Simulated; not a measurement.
# AuBe, r2SCAN: a self-consistent calculation at fixed positions

Program: an electronic-structure code (development build), plane waves with its own PAW datasets. The cell is a known structure type with other elements put in, at an estimated volume. It was generated, and needn't be a real material.

## Input

Lengths are in Å, energies in eV and positions fractional. Keys for the starting density, mixing and convergence are left out.

```yaml
crystal:
  lattice:
    - [2.868142, 0.0, 0.0]
    - [0.0, 2.868142, 0.0]
    - [0.0, 0.0, 2.868142]
  atoms:
    - { symbol: Au, position: [0.0, 0.0, 0.0] }
    - { symbol: Be, position: [0.5, 0.5, 0.5] }
kpoints:
  mp_grid: { grid: [6, 6, 6], shift: [0.5, 0.5, 0.5] }
magnetization:
  spin_polarized: false
scf:
  occupations: { method: fermi_dirac }
  lower_state_search: "off"
hamiltonian:
  pseudopotentials: { kind: paw }
  xc: r2scan
basis:
  ecutwfc: 500
```

## Result

- Free energy: -13256.9773 eV per cell, -6628.4887 eV per atom (its zero depends on the PAW datasets)
- Energy extrapolated to zero smearing: -13256.9678 eV per cell
- Valence electrons: 21
- k-points at the start of the run: 10
- Spin: not polarised

Electrons near each atom are the smooth valence density's integral over a sphere (radii in Å: Au 1.40, Be 1.31). The spheres may overlap, only waves up to 11 Å⁻¹ are summed, and the values aren't ionic charges.

| Atom | Electrons |
|---|---|
| Au 1 | 18.21 |
| Be 2 | 2.17 |

Long-wave Fourier components of the smooth valence density, as the integral over the cell of the density times exp(-iG·r), in electrons:

| h k l | d, Å | Re | Im |
|---|---|---|---|
| 0 0 1 | 2.868 | 10.8 | 0.00 |
| 0 1 0 | 2.868 | 10.8 | 0.00 |
| 1 0 0 | 2.868 | 10.8 | 0.00 |
| 0 1 1 | 2.028 | 7.21 | 0.00 |
| 0 1 -1 | 2.028 | 7.21 | 0.00 |
| 1 0 1 | 2.028 | 7.21 | 0.00 |
| 1 0 -1 | 2.028 | 7.21 | 0.00 |
| 1 1 0 | 2.028 | 7.21 | 0.00 |
| 1 -1 0 | 2.028 | 7.21 | 0.00 |
| 1 1 1 | 1.656 | 4.91 | 0.00 |
| 1 1 -1 | 1.656 | 4.91 | 0.00 |
| 1 -1 1 | 1.656 | 4.91 | 0.00 |
| 1 -1 -1 | 1.656 | 4.91 | 0.00 |
| 0 0 2 | 1.434 | 3.25 | 0.00 |

This state isn't known to be the ground state.
